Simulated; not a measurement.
# Os2Si2Hf, BLYP: a self-consistent calculation at fixed positions

Program: an electronic-structure code (development build), plane waves with its own PAW datasets. The cell is a known structure type with other elements put in, then strained and with its atoms displaced. It was generated, and needn't be a real material.

## Input

Lengths are in Å, energies in eV and positions fractional. Keys for the starting density, mixing and convergence are left out.

```yaml
crystal:
  lattice:
    - [0.027466, 3.777564, 0.027762]
    - [3.773655, 0.027466, -0.089195]
    - [2.015631, 1.866699, -5.080361]
  atoms:
    - { symbol: Os, position: [0.704373, 0.236749, 0.490129] }
    - { symbol: Os, position: [0.257377, 0.771269, 0.508396] }
    - { symbol: Si, position: [0.376844, 0.395744, 0.21574] }
    - { symbol: Si, position: [0.637056, 0.66067, 0.747337] }
    - { symbol: Hf, position: [0.012777, 0.989236, 0.00022] }
kpoints:
  mp_grid: { grid: [5, 5, 4], shift: [0.0, 0.0, 0.5] }
magnetization:
  spin_polarized: false
scf:
  occupations: { method: cold, width: 0.0106 }
  lower_state_search: "off"
hamiltonian:
  pseudopotentials: { kind: paw }
  xc: blyp
basis:
  ecutwfc: 420
```

## Result

- Free energy: -39841.5792 eV per cell, -7968.3158 eV per atom (its zero depends on the PAW datasets)
- Energy extrapolated to zero smearing: -39841.5791 eV per cell
- Valence electrons: 66
- k-points at the start of the run: 50
- Spin: not polarised

Electrons near each atom are the smooth valence density's integral over a sphere (radii in Å: Os 1.40, Si 1.40, Hf 1.40). The spheres may overlap, only waves up to 11 Å⁻¹ are summed, and the values aren't ionic charges.

| Atom | Electrons |
|---|---|
| Os 1 | 15.75 |
| Os 2 | 15.70 |
| Si 3 | 4.54 |
| Si 4 | 5.03 |
| Hf 5 | 23.96 |

Long-wave Fourier components of the smooth valence density, as its integral over the cell times exp(-iG·r), in electrons:

| h k l | d, Å | Re | Im |
|---|---|---|---|
| 0 0 1 | 5.045 | -3.37 | -0.08 |
| 0 1 1 | 3.587 | 12.9 | 1.54 |
| 1 0 0 | 3.555 | 13.3 | -1.88 |
| 1 0 1 | 3.520 | 21.1 | -1.20 |
| 0 1 0 | 3.479 | 19.1 | 1.63 |
| 1 1 1 | 2.689 | 2.40 | -1.98 |
| 1 -1 0 | 2.648 | 1.46 | -4.45 |
| 0 1 2 | 2.570 | 19.7 | 0.99 |
| 1 0 -1 | 2.531 | 17.8 | -1.19 |
| 0 0 2 | 2.522 | 28.8 | -0.25 |
| 1 0 2 | 2.493 | 11.6 | -1.66 |
| 0 1 -1 | 2.454 | 14.8 | 0.82 |
| 1 1 2 | 2.395 | 27.6 | 1.14 |
| 1 -1 -1 | 2.388 | 28.2 | -0.18 |

This state isn't known to be the ground state.
